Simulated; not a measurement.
# RbDyCs2I6, a composed functional: a self-consistent calculation at fixed positions

Program: an electronic-structure code (development build), plane waves with its own PAW datasets. The cell is a known structure type with other elements put in, at an estimated volume. It was generated, and needn't be a real material.

## Input

Lengths are in Å, energies in eV and positions fractional. Keys for the starting density, mixing and convergence are left out.

```yaml
crystal:
  lattice:
    - [0.0, 5.899977, 5.899977]
    - [5.899977, 0.0, 5.899977]
    - [5.899977, 5.899977, 0.0]
  atoms:
    - { symbol: Rb, position: [0.5, 0.5, 0.5] }
    - { symbol: Dy, position: [0.0, 0.0, 0.0] }
    - { symbol: Cs, position: [0.25, 0.25, 0.25] }
    - { symbol: Cs, position: [0.75, 0.75, 0.75] }
    - { symbol: I, position: [0.7762, 0.2238, 0.2238] }
    - { symbol: I, position: [0.2238, 0.7762, 0.2238] }
    - { symbol: I, position: [0.2238, 0.7762, 0.7762] }
    - { symbol: I, position: [0.7762, 0.2238, 0.7762] }
    - { symbol: I, position: [0.2238, 0.2238, 0.7762] }
    - { symbol: I, position: [0.7762, 0.7762, 0.2238] }
kpoints:
  mp_grid: { grid: [3, 3, 3], shift: [0.0, 0.0, 0.0] }
magnetization:
  spin_polarized: false
scf:
  occupations: { method: gaussian, width: 0.0195 }
  lower_state_search: "off"
hamiltonian:
  pseudopotentials: { kind: paw }
  xc: { exchange: { rpw86: 0.87, b88: 0.13 }, correlation: pbe }
basis:
  ecutwfc: 420
```

## Result

- Free energy: -70785.5546 eV per cell, -7078.5555 eV per atom (its zero depends on the PAW datasets)
- Energy extrapolated to zero smearing: -70785.5471 eV per cell
- Valence electrons: 149
- k-points at the start of the run: 4
- Spin: not polarised

Electrons near each atom are the smooth valence density's integral over a sphere (radii in Å: Rb 1.40, Dy 1.40, Cs 1.40, I 1.40). The spheres may overlap, only waves up to 11 Å⁻¹ are summed, and the values aren't ionic charges.

| Atom | Electrons |
|---|---|
| Rb 1 | 7.53 |
| Dy 2 | 18.51 |
| Cs 3 | 6.65 |
| Cs 4 | 6.65 |
| I 5 | 15.24 |
| I 6 | 15.24 |
| I 7 | 15.24 |
| I 8 | 15.24 |
| I 9 | 15.24 |
| I 10 | 15.24 |

Long-wave Fourier components of the smooth valence density, as its integral over the cell times exp(-iG·r), in electrons:

| h k l | d, Å | Re | Im |
|---|---|---|---|
| 0 0 1 | 6.813 | 25.3 | 0.00 |
| 0 1 0 | 6.813 | 25.3 | 0.00 |
| 1 0 0 | 6.813 | 25.3 | 0.00 |
| 1 1 1 | 6.813 | 25.3 | 0.00 |
| 0 1 1 | 5.900 | 42.4 | 0.00 |
| 1 0 1 | 5.900 | 42.4 | 0.00 |
| 1 1 0 | 5.900 | 42.4 | 0.00 |
| 0 1 -1 | 4.172 | 7.95 | 0.00 |
| 1 0 -1 | 4.172 | 7.95 | 0.00 |
| 1 1 2 | 4.172 | 7.95 | 0.00 |
| 1 2 1 | 4.172 | 7.95 | 0.00 |
| 1 -1 0 | 4.172 | 7.95 | 0.00 |
| 2 1 1 | 4.172 | 7.95 | 0.00 |
| 0 1 2 | 3.558 | 5.70 | 0.00 |

A later search on this cell and these settings reached a state 9.7 meV per atom lower, so the state above isn't the ground state.
